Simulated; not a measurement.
# CuRuO2, PBE +U: a self-consistent calculation at fixed positions

Program: an electronic-structure code (development build), plane waves with its own PAW datasets. The cell is a known structure type with other elements put in, then strained and with its atoms displaced. It was generated, and needn't be a real material.

## Input

Lengths are in Å, energies in eV and positions fractional. Keys for the starting density, mixing and convergence are left out.

```yaml
crystal:
  lattice:
    - [1.590756, 2.771917, 0.026329]
    - [-1.658185, 2.810848, 0.033978]
    - [0.010487, -1.806344, 5.035506]
  atoms:
    - { symbol: Cu, position: [0.09871, 0.910138, 0.007281], spin: 1.0 }
    - { symbol: Ru, position: [0.491117, 0.435271, 0.497664], spin: -2.0 }
    - { symbol: O, position: [0.0744, 0.101435, 0.311426] }
    - { symbol: O, position: [0.886379, 0.919666, 0.662848] }
kpoints:
  mp_grid: { grid: [7, 6, 4], shift: [0.5, 0.5, 0.5] }
magnetization:
  spin_polarized: true
scf:
  occupations: { method: fermi_dirac }
  lower_state_search: "off"
hamiltonian:
  pseudopotentials: { kind: paw }
  xc: pbe
  hubbard:
    projectors: all-electron-ortho-atomic
    sites:
      - { species: Cu, l: d, u_eff: 1.23 }
      - { species: Ru, l: d, u_eff: 1.96 }
basis:
  ecutwfc: 420
```

## Result

- Free energy: -13632.4133 eV per cell, -3408.1033 eV per atom (its zero depends on the PAW datasets)
- Energy extrapolated to zero smearing: -13632.3852 eV per cell
- Valence electrons: 47
- k-points at the start of the run: 84
- Spin: collinear
- Total spin moment of the cell: about -0.9 μB

Electrons near each atom are the smooth valence density's integral over a sphere (radii in Å: Cu 1.40, Ru 1.40, O 0.95). The spheres may overlap, only waves up to 11 Å⁻¹ are summed, and the values aren't ionic charges. The spin moments are the program's own, from other spheres that don't overlap.

| Atom | Electrons | Spin moment, μB |
|---|---|---|
| Cu 1 | 20.06 | -0.07 |
| Ru 2 | 15.69 | -0.43 |
| O 3 | 5.95 | -0.04 |
| O 4 | 5.85 | -0.09 |

Long-wave Fourier components of the smooth valence density, as its integral over the cell times exp(-iG·r), in electrons:

| h k l | d, Å | Re | Im |
|---|---|---|---|
| 0 0 1 | 5.055 | -0.88 | -1.37 |
| 0 1 0 | 2.796 | 10.7 | 3.43 |
| 1 0 0 | 2.736 | 9.31 | -7.70 |
| 1 1 -1 | 2.734 | 11.3 | -4.07 |
| 0 1 -1 | 2.644 | 19.9 | 10.9 |
| 1 1 0 | 2.637 | 24.4 | 3.18 |
| 1 0 -1 | 2.603 | 20.7 | -6.93 |
| 0 0 2 | 2.527 | 16.7 | -1.75 |
| 0 1 1 | 2.288 | 11.3 | 9.09 |
| 1 0 1 | 2.248 | 10.8 | -8.40 |
| 1 1 -2 | 2.224 | 11.9 | 4.06 |
| 1 1 1 | 2.076 | -0.01 | -4.87 |
| 0 1 -2 | 2.057 | -2.12 | 6.21 |
| 1 0 -2 | 2.042 | -1.74 | -5.79 |

This state isn't known to be the ground state.
